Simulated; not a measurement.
# Na4SO4, PBE: a self-consistent calculation at fixed positions

Program: an electronic-structure code (development build), plane waves with its own PAW datasets. The cell is a known structure type with other elements put in, then strained and with its atoms displaced. It was generated, and needn't be a real material.

## Input

Lengths are in Å, energies in eV and positions fractional. Keys for the starting density, mixing and convergence are left out.

```yaml
crystal:
  lattice:
    - [5.10958, -0.100207, -0.07195]
    - [-0.260657, 4.936706, 0.053023]
    - [-0.229128, -0.106114, 5.167109]
  atoms:
    - { symbol: Na, position: [0.507596, 0.499951, 0.002365] }
    - { symbol: Na, position: [0.002721, 0.493682, 0.493284] }
    - { symbol: Na, position: [0.488226, 0.005916, 0.497461] }
    - { symbol: S, position: [0.492811, 0.493209, 0.497688] }
    - { symbol: O, position: [0.321852, 0.310407, 0.298604] }
    - { symbol: O, position: [0.681456, 0.667423, 0.326368] }
    - { symbol: O, position: [0.314095, 0.660713, 0.668616] }
    - { symbol: O, position: [0.667549, 0.337376, 0.658279] }
    - { symbol: Na, position: [0.989073, 0.98364, 0.000543] }
kpoints:
  mp_grid: { grid: [4, 4, 4], shift: [0.5, 0.5, 0.5] }
magnetization:
  spin_polarized: false
scf:
  occupations: { method: fermi_dirac, width: 0.0734 }
  lower_state_search: "off"
hamiltonian:
  pseudopotentials: { kind: paw }
  xc: pbe
basis:
  ecutwfc: 420
```

## Result

- Free energy: -9114.4116 eV per cell, -1012.7124 eV per atom (its zero depends on the PAW datasets)
- Energy extrapolated to zero smearing: -9114.4081 eV per cell
- Valence electrons: 66
- k-points at the start of the run: 32
- Spin: not polarised

Electrons near each atom are the smooth valence density's integral over a sphere (radii in Å: Na 1.40, S 1.32, O 0.95). The spheres may overlap, only waves up to 11 Å⁻¹ are summed, and the values aren't ionic charges.

| Atom | Electrons |
|---|---|
| Na 1 | 9.01 |
| Na 2 | 9.16 |
| Na 3 | 9.11 |
| S 4 | 9.40 |
| O 5 | 5.90 |
| O 6 | 5.89 |
| O 7 | 5.87 |
| O 8 | 6.04 |
| Na 9 | 8.31 |

Long-wave Fourier components of the smooth valence density, as its integral over the cell times exp(-iG·r), in electrons:

| h k l | d, Å | Re | Im |
|---|---|---|---|
| 0 0 1 | 5.164 | -14.0 | -1.36 |
| 1 0 0 | 5.089 | -13.6 | -0.24 |
| 0 1 0 | 4.931 | -14.5 | -0.28 |
| 1 0 -1 | 3.736 | 6.91 | 0.64 |
| 1 -1 0 | 3.678 | 7.81 | -2.04 |
| 0 1 -1 | 3.587 | 7.98 | 1.23 |
| 0 1 1 | 3.546 | 6.53 | 0.87 |
| 1 0 1 | 3.523 | 6.83 | 0.87 |
| 1 1 0 | 3.419 | 6.16 | 0.95 |
| 1 -1 -1 | 3.045 | 24.0 | 12.6 |
| 1 -1 1 | 2.949 | 22.6 | -11.5 |
| 1 1 -1 | 2.915 | 22.2 | -11.4 |
| 1 1 1 | 2.790 | 20.8 | 13.9 |
| 0 0 2 | 2.582 | 17.4 | -0.94 |

This state isn't known to be the ground state.
